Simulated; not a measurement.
# O2C2NH7, B3LYP5: a self-consistent calculation at fixed positions

Program: an electronic-structure code (development build), plane waves with its own PAW datasets. The system is an isolated atom, molecule or cluster in a periodic box.

## Input

Lengths are in Å, energies in eV and positions fractional. Keys for the starting density, mixing and convergence are left out.

```yaml
crystal:
  lattice:
    - [10.500634, 0.0, 0.0]
    - [0.0, 11.958657, 0.0]
    - [0.0, 0.0, 10.062455]
  atoms:
    - { symbol: O, position: [0.571898212, 0.677968998, 0.428776438] }
    - { symbol: C, position: [0.568062014, 0.61165504, 0.539403713] }
    - { symbol: O, position: [0.600607385, 0.498560602, 0.519441172] }
    - { symbol: "N", position: [0.503572813, 0.446659123, 0.441842585] }
    - { symbol: C, position: [0.431863167, 0.384248592, 0.538150448] }
    - { symbol: H, position: [0.478419382, 0.670603662, 0.386946444] }
    - { symbol: H, position: [0.633254703, 0.639236893, 0.613505098] }
    - { symbol: H, position: [0.465565887, 0.609411429, 0.577432332] }
    - { symbol: H, position: [0.553588197, 0.402189495, 0.382715598] }
    - { symbol: H, position: [0.394619484, 0.452660656, 0.617284402] }
    - { symbol: H, position: [0.493533979, 0.322031002, 0.587917532] }
    - { symbol: H, position: [0.366745297, 0.340085923, 0.482724203] }
kpoints:
  mp_grid: { grid: [1, 1, 1], shift: [0, 0, 0] }
magnetization:
  spin_polarized: false
scf:
  occupations: { method: fermi_dirac }
hamiltonian:
  pseudopotentials: { kind: paw }
  xc: b3lyp5
basis:
  ecutwfc: 420
```

## Result

- Free energy: -2134.2503 eV per cell, -177.8542 eV per atom (its zero depends on the PAW datasets)
- Valence electrons: 32
- k-points at the start of the run: 1
- Spin: not polarised

Electrons near each atom are the smooth valence density's integral over a sphere (radii in Å: O 0.95, C 1.06, N 1.02, H 0.66). The spheres may overlap, only waves up to 11 Å⁻¹ are summed, and the values aren't ionic charges.

| Atom | Electrons |
|---|---|
| O 1 | 5.94 |
| C 2 | 5.07 |
| O 3 | 5.97 |
| N 4 | 5.60 |
| C 5 | 4.70 |
| H 6 | 0.82 |
| H 7 | 0.93 |
| H 8 | 0.85 |
| H 9 | 1.10 |
| H 10 | 0.76 |
| H 11 | 0.87 |
| H 12 | 0.97 |

Long-wave Fourier components of the smooth valence density, as its integral over the cell times exp(-iG·r), in electrons:

| h k l | d, Å | Re | Im |
|---|---|---|---|
| 0 1 0 | 11.959 | -23.4 | 3.29 |
| 1 0 0 | 10.501 | -27.5 | 5.64 |
| 0 0 1 | 10.062 | -28.4 | -0.87 |
| 1 1 0 | 7.891 | 14.8 | -7.00 |
| 1 -1 0 | 7.891 | 25.2 | -1.42 |
| 0 1 1 | 7.699 | 22.7 | -2.72 |
| 0 1 -1 | 7.699 | 19.1 | -2.65 |
| 1 0 1 | 7.265 | 25.2 | -3.97 |
| 1 0 -1 | 7.265 | 23.5 | -6.28 |
| 1 1 1 | 6.209 | -15.2 | 6.03 |
| 1 1 -1 | 6.209 | -11.4 | 6.46 |
| 1 -1 1 | 6.209 | -21.2 | 1.22 |
| 1 -1 -1 | 6.209 | -23.8 | 2.06 |
| 0 2 0 | 5.979 | 6.43 | -0.94 |

This state isn't known to be the ground state.
